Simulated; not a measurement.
# PbO6Li8, r2SCAN: a self-consistent calculation at fixed positions

Program: an electronic-structure code (development build), plane waves with its own PAW datasets. The cell is strained, with displaced atoms. It was generated, and needn't be a real material.

## Input

Lengths are in Å, energies in eV and positions fractional. Keys for the starting density, mixing and convergence are left out.

```yaml
crystal:
  lattice:
    - [5.667867, -0.011162, 0.085483]
    - [-2.8436, 4.803085, -0.009443]
    - [0.086792, -3.162193, 5.267631]
  atoms:
    - { symbol: Pb, position: [0.002827, 0.00029, 0.016158] }
    - { symbol: O, position: [0.391833, 0.143419, 0.234199] }
    - { symbol: O, position: [0.124052, 0.512307, 0.264621] }
    - { symbol: O, position: [0.760303, 0.829987, 0.224708] }
    - { symbol: O, position: [0.58066, 0.814865, 0.72511] }
    - { symbol: O, position: [0.920576, 0.490627, 0.724419] }
    - { symbol: O, position: [0.261265, 0.154177, 0.757777] }
    - { symbol: Li, position: [0.334514, 0.679473, 0.043531] }
    - { symbol: Li, position: [0.673566, 0.315062, 0.941646] }
    - { symbol: Li, position: [0.47371, 0.586382, 0.357837] }
    - { symbol: Li, position: [0.762436, 0.274458, 0.353027] }
    - { symbol: Li, position: [0.08151, 0.863319, 0.37495] }
    - { symbol: Li, position: [0.498323, 0.395455, 0.632178] }
    - { symbol: Li, position: [0.220842, 0.752467, 0.652235] }
    - { symbol: Li, position: [0.898075, 0.1459, 0.635949] }
kpoints:
  mp_grid: { grid: [4, 4, 4], shift: [0.5, 0.5, 0.0] }
magnetization:
  spin_polarized: false
scf:
  occupations: { method: fermi_dirac, width: 0.0115 }
  lower_state_search: "off"
hamiltonian:
  pseudopotentials: { kind: paw }
  xc: r2scan
basis:
  ecutwfc: 500
```

## Result

- Free energy: -16984.4239 eV per cell, -1132.2949 eV per atom (its zero depends on the PAW datasets)
- Energy extrapolated to zero smearing: -16984.4239 eV per cell
- Valence electrons: 74
- k-points at the start of the run: 32
- Spin: not polarised

Electrons near each atom are the smooth valence density's integral over a sphere (radii in Å: Pb 1.40, O 0.95, Li 1.40). The spheres may overlap, only waves up to 11 Å⁻¹ are summed, and the values aren't ionic charges.

| Atom | Electrons |
|---|---|
| Pb 1 | 12.14 |
| O 2 | 5.70 |
| O 3 | 5.71 |
| O 4 | 5.73 |
| O 5 | 5.65 |
| O 6 | 5.73 |
| O 7 | 5.68 |
| Li 8 | 3.00 |
| Li 9 | 2.93 |
| Li 10 | 4.00 |
| Li 11 | 3.62 |
| Li 12 | 3.67 |
| Li 13 | 3.83 |
| Li 14 | 4.26 |
| Li 15 | 3.99 |

Long-wave Fourier components of the smooth valence density, as the integral over the cell of the density times exp(-iG·r), in electrons:

| h k l | d, Å | Re | Im |
|---|---|---|---|
| 0 0 1 | 5.288 | 5.53 | -0.72 |
| 1 0 0 | 4.699 | 7.53 | -2.35 |
| 1 -1 0 | 4.646 | 7.68 | -0.40 |
| 0 1 -1 | 4.574 | 8.08 | 0.84 |
| 1 -1 1 | 4.197 | 10.1 | -2.99 |
| 0 1 0 | 4.130 | 6.94 | 0.81 |
| 1 0 -1 | 4.090 | 8.08 | 0.81 |
| 1 0 1 | 3.126 | 4.00 | -1.19 |
| 1 -1 -1 | 3.051 | 6.37 | 1.32 |
| 0 1 -2 | 3.036 | 3.44 | 2.33 |
| 2 -1 0 | 2.833 | -7.36 | 0.32 |
| 1 -2 1 | 2.790 | -7.01 | -0.42 |
| 1 1 -1 | 2.780 | -8.47 | 1.07 |
| 1 -1 2 | 2.685 | 7.89 | -1.74 |

This state isn't known to be the ground state.
